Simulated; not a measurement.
# Hf4W8, LDA: a self-consistent calculation at fixed positions

Program: an electronic-structure code (development build), plane waves with its own PAW datasets. The cell is strained, with displaced atoms. It was generated, and needn't be a real material.

## Input

Lengths are in Å, energies in eV and positions fractional. Keys for the starting density, mixing and convergence are left out.

```yaml
crystal:
  lattice:
    - [-3.740625, 7.508476, 3.761726]
    - [3.747412, 0.004743, 3.759028]
    - [3.752221, 3.760069, -6.6e-05]
  atoms:
    - { symbol: Hf, position: [0.985304, 0.983579, 0.016072] }
    - { symbol: Hf, position: [0.497023, 0.51162, 0.008227] }
    - { symbol: Hf, position: [0.115013, 0.354108, 0.235878] }
    - { symbol: Hf, position: [0.607223, 0.858934, 0.276712] }
    - { symbol: W, position: [0.318992, 0.938978, 0.616042] }
    - { symbol: W, position: [0.80899, 0.430013, 0.627419] }
    - { symbol: W, position: [0.064479, 0.681343, 0.622385] }
    - { symbol: W, position: [0.557898, 0.17788, 0.626086] }
    - { symbol: W, position: [0.317522, 0.924353, 0.137925] }
    - { symbol: W, position: [0.802813, 0.437484, 0.1265] }
    - { symbol: W, position: [0.305591, 0.44262, 0.636746] }
    - { symbol: W, position: [0.805019, 0.926943, 0.615231] }
kpoints:
  mp_grid: { grid: [2, 4, 4], shift: [0.0, 0.0, 0.5] }
magnetization:
  spin_polarized: false
scf:
  occupations: { method: fermi_dirac }
  lower_state_search: "off"
hamiltonian:
  pseudopotentials: { kind: paw }
  xc: lda
basis:
  ecutwfc: 420
```

## Result

- Free energy: -142947.2745 eV per cell, -11912.2729 eV per atom (its zero depends on the PAW datasets)
- Energy extrapolated to zero smearing: -142947.1765 eV per cell
- Valence electrons: 216
- k-points at the start of the run: 16
- Spin: not polarised

Electrons near each atom are the smooth valence density's integral over a sphere (radii in Å: Hf 1.40, W 1.40). The spheres may overlap, only waves up to 11 Å⁻¹ are summed, and the values aren't ionic charges.

| Atom | Electrons |
|---|---|
| Hf 1 | 23.99 |
| Hf 2 | 24.06 |
| Hf 3 | 24.00 |
| Hf 4 | 24.08 |
| W 5 | 12.85 |
| W 6 | 12.78 |
| W 7 | 12.79 |
| W 8 | 12.87 |
| W 9 | 12.85 |
| W 10 | 12.80 |
| W 11 | 12.86 |
| W 12 | 12.82 |

Long-wave Fourier components of the smooth valence density, as its integral over the cell times exp(-iG·r), in electrons:

| h k l | d, Å | Re | Im |
|---|---|---|---|
| 1 0 0 | 8.667 | -2.97 | 1.17 |
| 1 0 1 | 4.532 | 3.44 | -2.01 |
| 0 1 0 | 4.531 | 0.13 | 4.66 |
| 0 1 1 | 4.525 | -4.74 | -4.25 |
| 0 0 1 | 4.339 | 10.8 | -17.3 |
| 1 1 1 | 4.338 | 7.97 | 11.1 |
| 2 0 0 | 4.333 | 19.3 | -9.45 |
| 1 -1 0 | 4.331 | 12.8 | 17.0 |
| 1 1 0 | 3.760 | -0.60 | -5.26 |
| 2 0 1 | 3.756 | 1.90 | -4.00 |
| 1 -1 -1 | 3.748 | 3.01 | 4.29 |
| 2 1 1 | 3.450 | -1.36 | 8.84 |
| 1 0 -1 | 3.446 | 3.94 | -0.87 |
| 2 -1 0 | 3.439 | 5.06 | -0.26 |

This state isn't known to be the ground state.
